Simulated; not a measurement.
# CeTi2Si2, PBE: a self-consistent calculation at fixed positions

Program: an electronic-structure code (development build), plane waves with its own PAW datasets. The cell is a known structure type with other elements put in, at an estimated volume. It was generated, and needn't be a real material.

## Input

Lengths are in Å, energies in eV and positions fractional. Keys for the starting density, mixing and convergence are left out.

```yaml
crystal:
  lattice:
    - [0.0, 4.20413054, 0.0]
    - [4.20413054, 0.0, 0.0]
    - [2.10206578, 2.10206578, -5.25937409]
  atoms:
    - { symbol: Ce, position: [0.0, 0.0, 0.0] }
    - { symbol: Ti, position: [0.75, 0.25, 0.5] }
    - { symbol: Ti, position: [0.25, 0.75, 0.5] }
    - { symbol: Si, position: [0.383, 0.383, 0.234] }
    - { symbol: Si, position: [0.617, 0.617, 0.766] }
kpoints:
  mp_grid: { grid: [5, 5, 4], shift: [0.0, 0.0, 0.5] }
magnetization:
  spin_polarized: true
scf:
  occupations: { method: fermi_dirac, width: 0.0565 }
hamiltonian:
  pseudopotentials: { kind: paw }
  xc: pbe
basis:
  ecutwfc: 420
```

## Result

- Free energy: -12849.4709 eV per cell, -2569.8942 eV per atom (its zero depends on the PAW datasets)
- Energy extrapolated to zero smearing: -12849.4246 eV per cell
- Valence electrons: 44
- k-points at the start of the run: 30
- Spin: collinear, with every site's spin moment under 0.01 μB

Electrons near each atom are the smooth valence density's integral over a sphere (radii in Å: Ce 1.40, Ti 1.40, Si 1.40). The spheres may overlap, only waves up to 11 Å⁻¹ are summed, and the values aren't ionic charges.

| Atom | Electrons |
|---|---|
| Ce 1 | 9.32 |
| Ti 2 | 11.08 |
| Ti 3 | 11.08 |
| Si 4 | 3.66 |
| Si 5 | 3.66 |

Long-wave Fourier components of the smooth valence density, as its integral over the cell times exp(-iG·r), in electrons:

| h k l | d, Å | Re | Im |
|---|---|---|---|
| 0 0 1 | 5.259 | -11.0 | 0.00 |
| 0 1 0 | 3.904 | 3.69 | 0.00 |
| 0 1 1 | 3.904 | 3.69 | 0.00 |
| 1 0 0 | 3.904 | 3.69 | 0.00 |
| 1 0 1 | 3.904 | 3.69 | 0.00 |
| 1 1 1 | 2.973 | -7.83 | 0.00 |
| 1 -1 0 | 2.973 | -7.83 | 0.00 |
| 0 1 2 | 2.693 | 4.64 | 0.00 |
| 0 1 -1 | 2.693 | 4.64 | 0.00 |
| 1 0 2 | 2.693 | 4.64 | 0.00 |
| 1 0 -1 | 2.693 | 4.64 | 0.00 |
| 0 0 2 | 2.630 | 15.0 | 0.00 |
| 1 1 2 | 2.588 | 16.2 | 0.00 |
| 1 -1 1 | 2.588 | 16.2 | 0.00 |

This state isn't known to be the ground state. An open f shell has many self-consistent states, and a run often ends in a higher one.
